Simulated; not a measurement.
# KCd4P3, PBE: a self-consistent calculation at fixed positions

Program: an electronic-structure code (development build), plane waves with its own PAW datasets. The cell is strained, with displaced atoms. It was generated, and needn't be a real material.

## Input

Lengths are in Å, energies in eV and positions fractional. Keys for the starting density, mixing and convergence are left out.

```yaml
crystal:
  lattice:
    - [4.35757, -0.007529, 0.008275]
    - [-2.185305, 3.874371, -0.028275]
    - [-2.15854, 1.218462, 12.033467]
  atoms:
    - { symbol: K, position: [0.511173, 0.499119, 0.495431] }
    - { symbol: Cd, position: [0.070247, 0.909933, 0.265359] }
    - { symbol: Cd, position: [0.917599, 0.10984, 0.725513] }
    - { symbol: Cd, position: [0.302491, 0.710117, 0.907253] }
    - { symbol: Cd, position: [0.705002, 0.311775, 0.094167] }
    - { symbol: P, position: [0.236279, 0.777712, 0.68508] }
    - { symbol: P, position: [0.790852, 0.249724, 0.315111] }
    - { symbol: P, position: [0.021311, 0.002565, 0.995016] }
kpoints:
  mp_grid: { grid: [5, 5, 2], shift: [0.5, 0.5, 0.5] }
magnetization:
  spin_polarized: false
scf:
  occupations: { method: fermi_dirac }
  lower_state_search: "off"
hamiltonian:
  pseudopotentials: { kind: paw }
  xc: pbe
basis:
  ecutwfc: 420
```

## Result

- Free energy: -36824.2950 eV per cell, -4603.0369 eV per atom (its zero depends on the PAW datasets)
- Energy extrapolated to zero smearing: -36824.2926 eV per cell
- Valence electrons: 104
- k-points at the start of the run: 25
- Spin: not polarised

Electrons near each atom are the smooth valence density's integral over a sphere (radii in Å: K 1.40, Cd 1.40, P 1.39). The spheres may overlap, only waves up to 11 Å⁻¹ are summed, and the values aren't ionic charges.

| Atom | Electrons |
|---|---|
| K 1 | 7.84 |
| Cd 2 | 18.75 |
| Cd 3 | 18.76 |
| Cd 4 | 18.69 |
| Cd 5 | 18.66 |
| P 6 | 4.45 |
| P 7 | 4.44 |
| P 8 | 4.37 |

Long-wave Fourier components of the smooth valence density, as its integral over the cell times exp(-iG·r), in electrons:

| h k l | d, Å | Re | Im |
|---|---|---|---|
| 0 0 1 | 12.045 | 19.9 | -0.37 |
| 0 0 2 | 6.022 | -14.9 | -1.43 |
| 0 0 3 | 4.015 | 7.80 | 0.80 |
| 0 1 0 | 3.853 | 12.4 | -1.00 |
| 1 -1 -1 | 3.778 | 12.2 | 1.50 |
| 0 1 1 | 3.775 | -5.72 | 1.97 |
| 1 0 0 | 3.770 | 15.5 | 1.21 |
| 1 -1 0 | 3.728 | -7.67 | -0.53 |
| 1 0 -1 | 3.713 | -9.71 | -0.04 |
| 0 1 -1 | 3.574 | 0.28 | 0.72 |
| 1 -1 -2 | 3.493 | -0.45 | -1.64 |
| 1 0 1 | 3.493 | 3.56 | -2.18 |
| 0 1 2 | 3.394 | -56.0 | 1.86 |
| 1 -1 1 | 3.378 | -56.3 | -4.63 |

This state isn't known to be the ground state.
